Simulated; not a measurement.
# RbErSe2, PBE: a self-consistent calculation at fixed positions

Program: an electronic-structure code (development build), plane waves with its own PAW datasets. The cell is disordered. It was generated, and needn't be a real material.

## Input

Lengths are in Å, energies in eV and positions fractional. Keys for the starting density, mixing and convergence are left out.

```yaml
crystal:
  lattice:
    - [5.206737, 0.262447, -0.244243]
    - [-0.761954, 4.205205, -0.077863]
    - [0.831937, -0.169132, 5.281919]
  atoms:
    - { symbol: Rb, position: [0.254086, 0.494994, 0.193847] }
    - { symbol: Er, position: [0.754875, 0.971687, 0.413753] }
    - { symbol: Se, position: [0.949668, 0.736664, 0.822931] }
    - { symbol: Se, position: [0.725847, 0.212562, 0.93085] }
kpoints:
  mp_grid: { grid: [4, 4, 4], shift: [0.5, 0.0, 0.0] }
magnetization:
  spin_polarized: false
scf:
  occupations: { method: fermi_dirac }
  lower_state_search: "off"
hamiltonian:
  pseudopotentials: { kind: paw }
  xc: pbe
basis:
  ecutwfc: 420
```

## Result

- Free energy: -26292.3852 eV per cell, -6573.0963 eV per atom (its zero depends on the PAW datasets)
- Energy extrapolated to zero smearing: -26292.0946 eV per cell
- Valence electrons: 63
- k-points at the start of the run: 32
- Spin: not polarised

Electrons near each atom are the smooth valence density's integral over a sphere (radii in Å: Rb 1.40, Er 1.40, Se 1.40). The spheres may overlap, only waves up to 11 Å⁻¹ are summed, and the values aren't ionic charges.

| Atom | Electrons |
|---|---|
| Rb 1 | 7.55 |
| Er 2 | 20.06 |
| Se 3 | 15.13 |
| Se 4 | 15.19 |

Long-wave Fourier components of the smooth valence density, as its integral over the cell times exp(-iG·r), in electrons:

| h k l | d, Å | Re | Im |
|---|---|---|---|
| 0 0 1 | 5.308 | 5.12 | 2.50 |
| 1 0 0 | 5.151 | 11.5 | 30.0 |
| 0 1 0 | 4.231 | 13.2 | 3.17 |
| 1 0 1 | 3.893 | -2.09 | 6.43 |
| 1 0 -1 | 3.527 | 7.52 | -12.4 |
| 1 -1 0 | 3.481 | -5.57 | 9.80 |
| 0 1 -1 | 3.417 | -8.42 | -4.48 |
| 0 1 1 | 3.210 | -16.6 | -10.6 |
| 1 1 0 | 3.092 | 3.76 | 33.6 |
| 1 -1 1 | 3.085 | 9.32 | -19.0 |
| 1 -1 -1 | 2.764 | -29.8 | -10.1 |
| 1 1 1 | 2.686 | 8.80 | -1.32 |
| 1 1 -1 | 2.657 | 8.04 | -4.16 |
| 0 0 2 | 2.654 | 3.99 | 25.0 |

This state isn't known to be the ground state.
